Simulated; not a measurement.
# Br6SnK2, a composed functional: a self-consistent calculation at fixed positions

Program: an electronic-structure code (development build), plane waves with its own PAW datasets. The cell is a known structure type with other elements put in, at an estimated volume. It was generated, and needn't be a real material.

## Input

Lengths are in Å, energies in eV and positions fractional. Keys for the starting density, mixing and convergence are left out.

```yaml
crystal:
  lattice:
    - [0.0, 5.280717, 5.280717]
    - [5.280717, 0.0, 5.280717]
    - [5.280717, 5.280717, 0.0]
  atoms:
    - { symbol: Br, position: [0.74535, 0.25465, 0.25465] }
    - { symbol: Br, position: [0.25465, 0.74535, 0.25465] }
    - { symbol: Br, position: [0.25465, 0.74535, 0.74535] }
    - { symbol: Br, position: [0.74535, 0.25465, 0.74535] }
    - { symbol: Br, position: [0.25465, 0.25465, 0.74535] }
    - { symbol: Br, position: [0.74535, 0.74535, 0.25465] }
    - { symbol: Sn, position: [0.5, 0.5, 0.5] }
    - { symbol: K, position: [0.25, 0.25, 0.25] }
    - { symbol: K, position: [0.75, 0.75, 0.75] }
kpoints:
  mp_grid: { grid: [2, 2, 2], shift: [0, 0, 0] }
magnetization:
  spin_polarized: false
scf:
  occupations: { method: fermi_dirac }
hamiltonian:
  pseudopotentials: { kind: paw }
  xc: { preset: r2scan0, exx: 0.132 }
basis:
  ecutwfc: 500
```

## Result

The hybrid ran on the mesh above. Its free energy and density were then corrected to a 3×3×3 mesh, by adding the change that an r2SCAN run showed between the two meshes.

- Free energy: -25891.0360 eV per cell, -2876.7818 eV per atom (its zero depends on the PAW datasets)
- Valence electrons: 74
- k-points at the start of the run: 3
- Spin: not polarised

Electrons near each atom are the smooth valence density's integral over a sphere (radii in Å: Br 1.40, Sn 1.40, K 1.40). The spheres may overlap, only waves up to 11 Å⁻¹ are summed, and the values aren't ionic charges.

| Atom | Electrons |
|---|---|
| Br 1 | 6.12 |
| Br 2 | 6.12 |
| Br 3 | 6.12 |
| Br 4 | 6.12 |
| Br 5 | 6.12 |
| Br 6 | 6.12 |
| Sn 7 | 12.18 |
| K 8 | 7.77 |
| K 9 | 7.77 |

Long-wave Fourier components of the smooth valence density, as its integral over the cell times exp(-iG·r), in electrons:

| h k l | d, Å | Re | Im |
|---|---|---|---|
| 0 0 1 | 6.098 | -12.8 | 0.00 |
| 0 1 0 | 6.098 | -12.8 | 0.00 |
| 1 0 0 | 6.098 | -12.8 | 0.00 |
| 1 1 1 | 6.098 | -12.8 | 0.00 |
| 0 1 1 | 5.281 | 7.68 | 0.00 |
| 1 0 1 | 5.281 | 7.68 | 0.00 |
| 1 1 0 | 5.281 | 7.68 | 0.00 |
| 0 1 -1 | 3.734 | 13.1 | 0.00 |
| 1 0 -1 | 3.734 | 13.1 | 0.00 |
| 1 1 2 | 3.734 | 13.1 | 0.00 |
| 1 2 1 | 3.734 | 13.1 | 0.00 |
| 1 -1 0 | 3.734 | 13.1 | 0.00 |
| 2 1 1 | 3.734 | 13.1 | 0.00 |
| 0 1 2 | 3.184 | -8.24 | 0.00 |

This state isn't known to be the ground state.
